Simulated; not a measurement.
# Au2Si2Ce, PBE: a self-consistent calculation at fixed positions

Program: an electronic-structure code (development build), plane waves with its own PAW datasets. The cell is strained, with displaced atoms. It was generated, and needn't be a real material.

## Input

Lengths are in Å, energies in eV and positions fractional. Keys for the starting density, mixing and convergence are left out.

```yaml
crystal:
  lattice:
    - [0.056508, 4.386514, 0.070523]
    - [4.416407, 0.056508, 0.018743]
    - [2.214206, 2.137782, -5.322204]
  atoms:
    - { symbol: Au, position: [0.747727, 0.253564, 0.501114] }
    - { symbol: Au, position: [0.247266, 0.754326, 0.498909] }
    - { symbol: Si, position: [0.39376, 0.392185, 0.216969] }
    - { symbol: Si, position: [0.612264, 0.611608, 0.779103] }
    - { symbol: Ce, position: [0.007718, 0.996064, 0.996258] }
kpoints:
  mp_grid: { grid: [5, 5, 4], shift: [0.5, 0.0, 0.5] }
magnetization:
  spin_polarized: false
scf:
  occupations: { method: fermi_dirac }
  lower_state_search: "off"
hamiltonian:
  pseudopotentials: { kind: paw }
  xc: pbe
basis:
  ecutwfc: 420
```

## Result

- Free energy: -34148.6690 eV per cell, -6829.7338 eV per atom (its zero depends on the PAW datasets)
- Energy extrapolated to zero smearing: -34148.5386 eV per cell
- Valence electrons: 58
- k-points at the start of the run: 50
- Spin: not polarised

Electrons near each atom are the smooth valence density's integral over a sphere (radii in Å: Au 1.40, Si 1.40, Ce 1.40). The spheres may overlap, only waves up to 11 Å⁻¹ are summed, and the values aren't ionic charges.

| Atom | Electrons |
|---|---|
| Au 1 | 17.88 |
| Au 2 | 17.88 |
| Si 3 | 3.36 |
| Si 4 | 3.37 |
| Ce 5 | 9.23 |

Long-wave Fourier components of the smooth valence density, as the integral over the cell of the density times exp(-iG·r), in electrons:

| h k l | d, Å | Re | Im |
|---|---|---|---|
| 0 0 1 | 5.365 | -22.7 | 0.22 |
| 1 0 0 | 4.104 | 3.76 | -0.28 |
| 0 1 0 | 4.094 | 3.80 | 0.21 |
| 0 1 1 | 4.072 | 3.83 | 0.33 |
| 1 0 1 | 4.014 | 3.43 | -0.16 |
| 1 1 1 | 3.151 | -17.1 | 0.18 |
| 1 -1 0 | 3.072 | -17.0 | -1.34 |
| 1 0 -1 | 2.815 | 4.92 | -0.31 |
| 0 1 -1 | 2.790 | 4.50 | -0.01 |
| 0 1 2 | 2.769 | 4.35 | 0.30 |
| 1 1 0 | 2.751 | 25.8 | -0.30 |
| 1 0 2 | 2.729 | 4.77 | 0.01 |
| 1 -1 -1 | 2.685 | 24.9 | 0.50 |
| 1 1 2 | 2.684 | 25.0 | -0.11 |

This state isn't known to be the ground state. Spin polarisation was switched off, and a magnetic state may lie much lower.
